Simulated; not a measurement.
# Sr2F2V2P2, PBE +U: a self-consistent calculation at fixed positions

Program: an electronic-structure code (development build), plane waves with its own PAW datasets. The cell is a known structure type with other elements put in, at an estimated volume. It was generated, and needn't be a real material.

## Input

Lengths are in Å, energies in eV and positions fractional. Keys for the starting density, mixing and convergence are left out.

```yaml
crystal:
  lattice:
    - [4.006249, 0.0, 0.0]
    - [0.0, 4.006249, 0.0]
    - [0.0, 0.0, 8.954851]
  atoms:
    - { symbol: Sr, position: [0.25, 0.25, 0.3424] }
    - { symbol: Sr, position: [0.75, 0.75, 0.6576] }
    - { symbol: F, position: [0.25, 0.75, 0.5] }
    - { symbol: F, position: [0.75, 0.25, 0.5] }
    - { symbol: V, position: [0.25, 0.75, 0.0], spin: 2, spin_axis: [-0.25022, -0.16234, 0.95448] }
    - { symbol: V, position: [0.75, 0.25, 0.0], spin: 2, spin_axis: [-0.71941, 0.69458, -0.0028] }
    - { symbol: P, position: [0.75, 0.75, 0.1642] }
    - { symbol: P, position: [0.25, 0.25, 0.8358] }
kpoints:
  mp_grid: { grid: [5, 5, 2], shift: [0.0, 0.0, 0.5] }
magnetization:
  noncollinear: true
  spin_orbit: false
scf:
  occupations: { method: fermi_dirac, width: 0.1103 }
hamiltonian:
  pseudopotentials: { kind: paw }
  xc: pbe
  hubbard:
    sites: [{ species: V, l: d, u_eff: 1.11 }]
    projectors: all-electron-ortho-atomic
basis:
  ecutwfc: 420
```

## Result

- Free energy: -16049.4059 eV per cell, -2006.1757 eV per atom (its zero depends on the PAW datasets)
- Energy extrapolated to zero smearing: -16049.3505 eV per cell
- Valence electrons: 70
- k-points at the start of the run: 50
- Spin: spinor wavefunctions
- Total spin moment of the cell: about (0.0, 0.0, 0.0) μB

Electrons near each atom are the smooth valence density's integral over a sphere (radii in Å: Sr 1.40, F 0.96, V 1.40, P 1.39). The spheres may overlap, only waves up to 11 Å⁻¹ are summed, and the values aren't ionic charges. The spin moments are the program's own, under a smooth weight round each atom that overlaps its neighbours', so an atom can show some of a neighbour's spin and they needn't add up to the total.

| Atom | Electrons | Spin moment (x, y, z), μB |
|---|---|---|
| Sr 1 | 8.08 | 0.00, 0.00, 0.00 |
| Sr 2 | 8.08 | 0.00, 0.00, 0.00 |
| F 3 | 6.74 | 0.00, 0.00, 0.00 |
| F 4 | 6.74 | 0.00, 0.00, 0.00 |
| V 5 | 12.22 | 0.49, -0.90, 1.00 |
| V 6 | 12.22 | -0.49, 0.90, -1.00 |
| P 7 | 4.71 | 0.00, 0.00, 0.00 |
| P 8 | 4.71 | 0.00, 0.00, 0.00 |

Eigenvalues of the Hubbard occupation matrices (spin and orbital together):

- V 5 3d: 0.13 0.19 0.23 0.23 0.28 0.32 0.47 0.47 0.77 0.87
- V 6 3d: 0.13 0.19 0.23 0.23 0.28 0.32 0.47 0.47 0.77 0.87

Long-wave Fourier components of the smooth valence density, as its integral over the cell times exp(-iG·r), in electrons:

| h k l | d, Å | Re | Im |
|---|---|---|---|
| 0 0 1 | 8.955 | 5.68 | 0.00 |
| 0 0 2 | 4.477 | 25.1 | 0.00 |
| 0 1 1 | 3.657 | -5.09 | 0.00 |
| 0 1 -1 | 3.657 | 5.09 | 0.00 |
| 1 0 1 | 3.657 | -5.09 | 0.00 |
| 1 0 -1 | 3.657 | 5.09 | 0.00 |
| 0 1 2 | 2.986 | 11.6 | 0.00 |
| 0 1 -2 | 2.986 | -11.6 | 0.00 |
| 1 0 2 | 2.986 | 11.6 | 0.00 |
| 1 0 -2 | 2.986 | -11.6 | 0.00 |
| 0 0 3 | 2.985 | 11.0 | 0.00 |
| 1 1 0 | 2.833 | 14.8 | 0.00 |
| 1 -1 0 | 2.833 | -14.8 | 0.00 |
| 1 1 1 | 2.701 | 7.99 | 0.00 |

This state isn't known to be the ground state.
